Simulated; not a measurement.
# BiF5, LDA: a self-consistent calculation at fixed positions

Program: an electronic-structure code (development build), plane waves with its own PAW datasets. The cell is strained, with displaced atoms. It was generated, and needn't be a real material.

## Input

Lengths are in Å, energies in eV and positions fractional. Keys for the starting density, mixing and convergence are left out.

```yaml
crystal:
  lattice:
    - [0.025827, -0.032457, 4.312882]
    - [3.283171, -3.27135, 2.200878]
    - [3.24324, 3.257246, -2.161496]
  atoms:
    - { symbol: Bi, position: [0.986317, 0.001852, 0.996528] }
    - { symbol: F, position: [0.490738, 0.991994, 0.998874] }
    - { symbol: F, position: [0.099166, 0.186806, 0.395438] }
    - { symbol: F, position: [0.276747, 0.611972, 0.171633] }
    - { symbol: F, position: [0.931868, 0.799739, 0.616802] }
    - { symbol: F, position: [0.74144, 0.35267, 0.812021] }
kpoints:
  mp_grid: { grid: [5, 4, 4], shift: [0.5, 0.5, 0.0] }
magnetization:
  spin_polarized: false
scf:
  occupations: { method: fermi_dirac }
  lower_state_search: "off"
hamiltonian:
  pseudopotentials: { kind: paw }
  xc: lda
basis:
  ecutwfc: 420
```

## Result

- Free energy: -16050.6256 eV per cell, -2675.1043 eV per atom (its zero depends on the PAW datasets)
- Energy extrapolated to zero smearing: -16050.6256 eV per cell
- Valence electrons: 50
- k-points at the start of the run: 40
- Spin: not polarised

Electrons near each atom are the smooth valence density's integral over a sphere (radii in Å: Bi 1.40, F 0.96). The spheres may overlap, only waves up to 11 Å⁻¹ are summed, and the values aren't ionic charges.

| Atom | Electrons |
|---|---|
| Bi 1 | 13.40 |
| F 2 | 6.69 |
| F 3 | 6.61 |
| F 4 | 6.63 |
| F 5 | 6.63 |
| F 6 | 6.72 |

Long-wave Fourier components of the smooth valence density, as the integral over the cell of the density times exp(-iG·r), in electrons:

| h k l | d, Å | Re | Im |
|---|---|---|---|
| 0 1 0 | 4.614 | 12.7 | -0.54 |
| 0 0 1 | 4.594 | 12.5 | 0.91 |
| 1 1 -1 | 3.618 | 9.82 | -0.28 |
| 1 1 0 | 3.618 | 10.6 | 0.65 |
| 1 0 -1 | 3.578 | 9.03 | -0.59 |
| 1 0 0 | 3.568 | 11.9 | -0.51 |
| 0 1 1 | 3.263 | 8.16 | 1.05 |
| 0 1 -1 | 3.248 | 6.96 | -0.37 |
| 1 2 0 | 2.438 | -17.1 | -1.78 |
| 1 2 -1 | 2.435 | 4.11 | -0.86 |
| 1 1 -2 | 2.417 | -17.2 | -0.02 |
| 1 1 1 | 2.417 | 4.80 | 1.38 |
| 1 0 -2 | 2.408 | 5.75 | -1.11 |
| 1 0 1 | 2.399 | -16.6 | 1.63 |

This state isn't known to be the ground state.
